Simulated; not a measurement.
# B2Ru2Cr2, PBE: a self-consistent calculation at fixed positions

Program: an electronic-structure code (development build), plane waves with its own PAW datasets. The cell is a known structure type with other elements put in, then strained and with its atoms displaced. It was generated, and needn't be a real material.

## Input

Lengths are in Å, energies in eV and positions fractional. Keys for the starting density, mixing and convergence are left out.

```yaml
crystal:
  lattice:
    - [3.807598, 0.000203, -0.005463]
    - [-1.903623, 3.32875, 0.010746]
    - [-0.006868, 0.011636, 4.776441]
  atoms:
    - { symbol: B, position: [0.345587, 0.580605, 0.767337] }
    - { symbol: B, position: [0.693989, 0.445366, 0.243058] }
    - { symbol: Ru, position: [0.296354, 0.700177, 0.283183] }
    - { symbol: Ru, position: [0.667872, 0.353993, 0.788847] }
    - { symbol: Cr, position: [0.063156, 0.065992, 0.026926] }
    - { symbol: Cr, position: [0.053423, 0.070474, 0.548528] }
kpoints:
  mp_grid: { grid: [5, 5, 4], shift: [0.5, 0.5, 0.0] }
magnetization:
  spin_polarized: false
scf:
  occupations: { method: fermi_dirac }
  lower_state_search: "off"
hamiltonian:
  pseudopotentials: { kind: paw }
  xc: pbe
basis:
  ecutwfc: 420
```

## Result

- Free energy: -18821.9413 eV per cell, -3136.9902 eV per atom (its zero depends on the PAW datasets)
- Energy extrapolated to zero smearing: -18821.8627 eV per cell
- Valence electrons: 66
- k-points at the start of the run: 51
- Spin: not polarised

Electrons near each atom are the smooth valence density's integral over a sphere (radii in Å: B 1.15, Ru 1.40, Cr 1.40). The spheres may overlap, only waves up to 11 Å⁻¹ are summed, and the values aren't ionic charges.

| Atom | Electrons |
|---|---|
| B 1 | 3.50 |
| B 2 | 3.13 |
| Ru 3 | 15.83 |
| Ru 4 | 16.08 |
| Cr 5 | 14.50 |
| Cr 6 | 14.41 |

Long-wave Fourier components of the smooth valence density, as its integral over the cell times exp(-iG·r), in electrons:

| h k l | d, Å | Re | Im |
|---|---|---|---|
| 0 0 1 | 4.776 | 1.17 | 1.45 |
| 0 1 0 | 3.329 | 5.64 | -6.52 |
| 1 0 0 | 3.305 | 9.10 | -8.00 |
| 1 -1 0 | 3.305 | 7.49 | -2.48 |
| 0 1 1 | 2.737 | 14.1 | -4.76 |
| 0 1 -1 | 2.725 | -15.2 | -1.87 |
| 1 -1 -1 | 2.724 | -9.10 | -8.83 |
| 1 0 -1 | 2.718 | 12.7 | 3.91 |
| 1 0 1 | 2.718 | -13.8 | 2.04 |
| 1 -1 1 | 2.712 | 11.1 | 1.41 |
| 0 0 2 | 2.388 | -1.52 | -0.41 |
| 0 1 2 | 1.945 | 13.0 | -13.1 |
| 1 -1 -2 | 1.940 | 15.6 | 10.7 |
| 0 1 -2 | 1.936 | 17.9 | 1.86 |

This state isn't known to be the ground state.
